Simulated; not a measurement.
# PbPd2Y, r2SCAN: a self-consistent calculation at fixed positions

Program: an electronic-structure code (development build), plane waves with its own PAW datasets. The cell matches entry 1523930 of the Crystallography Open Database, at 1.037 times its volume per atom.

## Input

Lengths are in Å, energies in eV and positions fractional. Keys for the starting density, mixing and convergence are left out.

```yaml
crystal:
  lattice:
    - [0.0, 3.43447084, 3.43447084]
    - [3.43447084, 0.0, 3.43447084]
    - [3.43447084, 3.43447084, 0.0]
  atoms:
    - { symbol: Pb, position: [0.0, 0.0, 0.0] }
    - { symbol: Pd, position: [0.25, 0.25, 0.25] }
    - { symbol: Pd, position: [0.75, 0.75, 0.75] }
    - { symbol: "Y", position: [0.5, 0.5, 0.5] }
kpoints:
  mp_grid: { grid: [5, 5, 5], shift: [0.0, 0.0, 0.0] }
magnetization:
  spin_polarized: false
scf:
  occupations: { method: gaussian, width: 0.1649 }
  lower_state_search: "off"
hamiltonian:
  pseudopotentials: { kind: paw }
  xc: r2scan
basis:
  ecutwfc: 500
```

## Result

- Free energy: -29755.0745 eV per cell, -7438.7686 eV per atom (its zero depends on the PAW datasets)
- Energy extrapolated to zero smearing: -29755.0631 eV per cell
- Valence electrons: 61
- k-points at the start of the run: 10
- Spin: not polarised

Electrons near each atom are the smooth valence density's integral over a sphere (radii in Å: Pb 1.40, Pd 1.40, Y 1.40). The spheres may overlap, only waves up to 11 Å⁻¹ are summed, and the values aren't ionic charges.

| Atom | Electrons |
|---|---|
| Pb 1 | 12.15 |
| Pd 2 | 17.32 |
| Pd 3 | 17.32 |
| Y 4 | 8.87 |

Long-wave Fourier components of the smooth valence density, as its integral over the cell times exp(-iG·r), in electrons:

| h k l | d, Å | Re | Im |
|---|---|---|---|
| 0 0 1 | 3.966 | 2.71 | 0.00 |
| 0 1 0 | 3.966 | 2.71 | 0.00 |
| 1 0 0 | 3.966 | 2.71 | 0.00 |
| 1 1 1 | 3.966 | 2.71 | 0.00 |
| 0 1 1 | 3.434 | -11.2 | 0.00 |
| 1 0 1 | 3.434 | -11.2 | 0.00 |
| 1 1 0 | 3.434 | -11.2 | 0.00 |
| 0 1 -1 | 2.429 | 28.8 | 0.00 |
| 1 0 -1 | 2.429 | 28.8 | 0.00 |
| 1 1 2 | 2.429 | 28.8 | 0.00 |
| 1 2 1 | 2.429 | 28.8 | 0.00 |
| 1 -1 0 | 2.429 | 28.8 | 0.00 |
| 2 1 1 | 2.429 | 28.8 | 0.00 |
| 0 1 2 | 2.071 | 1.49 | 0.00 |

This state isn't known to be the ground state.
